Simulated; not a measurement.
# Zr3GeO8, r2SCAN: a self-consistent calculation at fixed positions

Program: an electronic-structure code (development build), plane waves with its own PAW datasets. The cell is strained, with displaced atoms. It was generated, and needn't be a real material.

## Input

Lengths are in Å, energies in eV and positions fractional. Keys for the starting density, mixing and convergence are left out.

```yaml
crystal:
  lattice:
    - [-0.0704, 4.988144, -0.015024]
    - [5.033832, -0.0704, 0.041819]
    - [2.43805, 2.474559, -5.130612]
  atoms:
    - { symbol: Zr, position: [0.498796, 0.492945, 0.020593] }
    - { symbol: Zr, position: [0.761771, 0.244098, 0.50891] }
    - { symbol: Zr, position: [0.236052, 0.766762, 0.482189] }
    - { symbol: Ge, position: [0.997614, 0.007497, 0.978307] }
    - { symbol: O, position: [0.519879, 0.566932, 0.305413] }
    - { symbol: O, position: [0.469235, 0.854867, 0.685889] }
    - { symbol: O, position: [0.153472, 0.160612, 0.283946] }
    - { symbol: O, position: [0.866778, 0.42457, 0.696588] }
    - { symbol: O, position: [0.316481, 0.270777, 0.823229] }
    - { symbol: O, position: [0.697691, 0.114872, 0.205862] }
    - { symbol: O, position: [0.882394, 0.864756, 0.807767] }
    - { symbol: O, position: [0.119607, 0.677199, 0.20014] }
kpoints:
  mp_grid: { grid: [4, 4, 4], shift: [0.0, 0.0, 0.5] }
magnetization:
  spin_polarized: false
scf:
  occupations: { method: fermi_dirac }
  lower_state_search: "off"
hamiltonian:
  pseudopotentials: { kind: paw }
  xc: r2scan
basis:
  ecutwfc: 500
```

## Result

- Free energy: -21453.3089 eV per cell, -1787.7757 eV per atom (its zero depends on the PAW datasets)
- Energy extrapolated to zero smearing: -21453.3089 eV per cell
- Valence electrons: 98
- k-points at the start of the run: 32
- Spin: not polarised

Electrons near each atom are the smooth valence density's integral over a sphere (radii in Å: Zr 1.40, Ge 1.40, O 0.95). The spheres may overlap, only waves up to 11 Å⁻¹ are summed, and the values aren't ionic charges.

| Atom | Electrons |
|---|---|
| Zr 1 | 10.35 |
| Zr 2 | 10.38 |
| Zr 3 | 10.34 |
| Ge 4 | 14.45 |
| O 5 | 5.89 |
| O 6 | 5.82 |
| O 7 | 5.92 |
| O 8 | 5.89 |
| O 9 | 5.86 |
| O 10 | 5.79 |
| O 11 | 5.89 |
| O 12 | 5.79 |

Long-wave Fourier components of the smooth valence density, as the integral over the cell of the density times exp(-iG·r), in electrons:

| h k l | d, Å | Re | Im |
|---|---|---|---|
| 0 0 1 | 5.143 | 3.33 | -0.81 |
| 0 1 0 | 4.550 | 5.20 | -1.53 |
| 1 0 1 | 4.497 | -0.52 | 1.94 |
| 0 1 1 | 4.491 | 4.15 | 2.02 |
| 1 0 0 | 4.477 | 4.35 | -0.62 |
| 1 -1 0 | 3.593 | 5.61 | 1.81 |
| 1 1 1 | 3.493 | 6.45 | -1.12 |
| 1 -1 1 | 2.968 | 30.0 | 0.05 |
| 1 -1 -1 | 2.923 | 25.2 | -1.98 |
| 1 1 0 | 2.900 | 24.1 | 0.02 |
| 1 1 2 | 2.880 | 23.7 | 0.52 |
| 0 1 -1 | 2.856 | 5.62 | -4.58 |
| 1 0 2 | 2.833 | 9.52 | 3.32 |
| 1 0 -1 | 2.818 | 9.70 | -2.74 |

This state isn't known to be the ground state.
